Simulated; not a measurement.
# Cs2PtCl6, PBE: a self-consistent calculation at fixed positions

Program: an electronic-structure code (development build), plane waves with its own PAW datasets. The cell is strained, with displaced atoms. It was generated, and needn't be a real material.

## Input

Lengths are in Å, energies in eV and positions fractional. Keys for the starting density, mixing and convergence are left out.

```yaml
crystal:
  lattice:
    - [0.124731, 4.827519, 4.957898]
    - [4.87779, -0.001141, 5.08377]
    - [4.898081, 4.973683, -0.021433]
  atoms:
    - { symbol: Cs, position: [0.259729, 0.225458, 0.264469] }
    - { symbol: Cs, position: [0.7622, 0.759813, 0.724137] }
    - { symbol: Pt, position: [0.003137, 0.01971, 0.998988] }
    - { symbol: Cl, position: [0.765786, 0.231736, 0.235299] }
    - { symbol: Cl, position: [0.217645, 0.77326, 0.239299] }
    - { symbol: Cl, position: [0.261891, 0.763948, 0.732689] }
    - { symbol: Cl, position: [0.765039, 0.230173, 0.782031] }
    - { symbol: Cl, position: [0.265834, 0.235015, 0.738422] }
    - { symbol: Cl, position: [0.764215, 0.744453, 0.226752] }
kpoints:
  mp_grid: { grid: [3, 3, 3], shift: [0.5, 0.5, 0.0] }
magnetization:
  spin_polarized: false
scf:
  occupations: { method: fermi_dirac }
  lower_state_search: "off"
hamiltonian:
  pseudopotentials: { kind: paw }
  xc: pbe
basis:
  ecutwfc: 420
```

## Result

- Free energy: -30351.5059 eV per cell, -3372.3895 eV per atom (its zero depends on the PAW datasets)
- Energy extrapolated to zero smearing: -30351.5033 eV per cell
- Valence electrons: 78
- k-points at the start of the run: 14
- Spin: not polarised

Electrons near each atom are the smooth valence density's integral over a sphere (radii in Å: Cs 1.40, Pt 1.40, Cl 1.28). The spheres may overlap, only waves up to 11 Å⁻¹ are summed, and the values aren't ionic charges.

| Atom | Electrons |
|---|---|
| Cs 1 | 6.72 |
| Cs 2 | 6.72 |
| Pt 3 | 17.21 |
| Cl 4 | 6.37 |
| Cl 5 | 6.32 |
| Cl 6 | 6.18 |
| Cl 7 | 6.32 |
| Cl 8 | 6.18 |
| Cl 9 | 6.13 |

Long-wave Fourier components of the smooth valence density, as the integral over the cell of the density times exp(-iG·r), in electrons:

| h k l | d, Å | Re | Im |
|---|---|---|---|
| 0 0 1 | 5.750 | 15.6 | 0.00 |
| 1 1 1 | 5.719 | 17.8 | -2.00 |
| 0 1 0 | 5.714 | 19.6 | -1.70 |
| 1 0 0 | 5.525 | 17.0 | -0.25 |
| 1 1 0 | 5.029 | 13.7 | -1.85 |
| 1 0 1 | 4.898 | 14.2 | 0.63 |
| 0 1 1 | 4.823 | 13.5 | -2.84 |
| 0 1 -1 | 3.563 | 11.5 | -2.34 |
| 1 2 1 | 3.520 | 11.2 | -4.56 |
| 1 1 2 | 3.490 | 11.4 | 0.01 |
| 2 1 1 | 3.457 | 11.4 | -2.93 |
| 1 0 -1 | 3.443 | 11.3 | 3.14 |
| 1 -1 0 | 3.386 | 11.1 | -0.57 |
| 1 2 0 | 3.049 | 10.9 | -2.98 |

This state isn't known to be the ground state.
